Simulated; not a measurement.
# Pd4Sb4Te4, PBE: a self-consistent calculation at fixed positions

Program: an electronic-structure code (development build), plane waves with its own PAW datasets. The cell is a slab in vacuum. It was generated, and needn't be a real material.

## Input

Lengths are in Å, energies in eV and positions fractional. Keys for the starting density, mixing and convergence are left out.

```yaml
crystal:
  lattice:
    - [9.27947, 0.0, 0.0]
    - [0.014555, -6.61451, 0.0]
    - [0.0, 0.0, 18.13259748]
  atoms:
    - { symbol: Pd, position: [0.46472, 0.999512, 0.57740455] }
    - { symbol: Pd, position: [0.691976, 0.457123, 0.47657373] }
    - { symbol: Pd, position: [0.922052, 0.008072, 0.60478826] }
    - { symbol: Pd, position: [0.172229, 0.538944, 0.47166959] }
    - { symbol: Sb, position: [0.050647, 0.621726, 0.59392996] }
    - { symbol: Sb, position: [0.05734, 0.109224, 0.45164536] }
    - { symbol: Sb, position: [0.413118, 0.335381, 0.52895033] }
    - { symbol: Sb, position: [0.692368, 0.904584, 0.52208266] }
    - { symbol: Te, position: [0.789946, 0.385764, 0.58217685] }
    - { symbol: Te, position: [0.328212, 0.890525, 0.45051399] }
    - { symbol: Te, position: [0.954237, 0.607956, 0.39720706] }
    - { symbol: Te, position: [0.698651, 0.126269, 0.39521174] }
kpoints:
  mp_grid: { grid: [2, 3, 1], shift: [0.0, 0.0, 0.0] }
magnetization:
  spin_polarized: false
scf:
  occupations: { method: fermi_dirac }
hamiltonian:
  pseudopotentials: { kind: paw }
  xc: pbe
basis:
  ecutwfc: 420
efield:
  axis: 3
  dipole_correction: true
```

## Result

- Free energy: -81745.6154 eV per cell, -6812.1346 eV per atom (its zero depends on the PAW datasets)
- Energy extrapolated to zero smearing: -81745.4905 eV per cell
- Valence electrons: 196
- k-points at the start of the run: 4
- Spin: not polarised

Electrons near each atom are the smooth valence density's integral over a sphere (radii in Å: Pd 1.40, Sb 1.40, Te 1.40). The spheres may overlap, only waves up to 11 Å⁻¹ are summed, and the values aren't ionic charges.

| Atom | Electrons |
|---|---|
| Pd 1 | 17.41 |
| Pd 2 | 17.58 |
| Pd 3 | 17.10 |
| Pd 4 | 17.38 |
| Sb 5 | 13.00 |
| Sb 6 | 12.81 |
| Sb 7 | 13.04 |
| Sb 8 | 13.12 |
| Te 9 | 14.39 |
| Te 10 | 14.03 |
| Te 11 | 14.05 |
| Te 12 | 14.07 |

Long-wave Fourier components of the smooth valence density, as the integral over the cell of the density times exp(-iG·r), in electrons:

| h k l | d, Å | Re | Im |
|---|---|---|---|
| 0 0 1 | 18.133 | -174 | 5.75 |
| 1 0 0 | 9.279 | 16.1 | 21.4 |
| 0 0 2 | 9.066 | 117 | -8.80 |
| 1 0 1 | 8.261 | -13.0 | -16.1 |
| 1 0 -1 | 8.261 | -6.99 | -15.7 |
| 0 1 0 | 6.614 | 4.99 | -5.84 |
| 1 0 2 | 6.485 | 2.22 | 5.09 |
| 1 0 -2 | 6.485 | -11.8 | -0.29 |
| 0 1 1 | 6.214 | -1.68 | 12.1 |
| 0 1 -1 | 6.214 | -2.81 | -1.08 |
| 0 0 3 | 6.044 | -49.9 | 7.30 |
| 1 1 0 | 5.392 | -3.21 | 17.6 |
| 1 -1 0 | 5.381 | -38.9 | -12.2 |
| 0 1 2 | 5.343 | -6.36 | -15.4 |

This state isn't known to be the ground state.
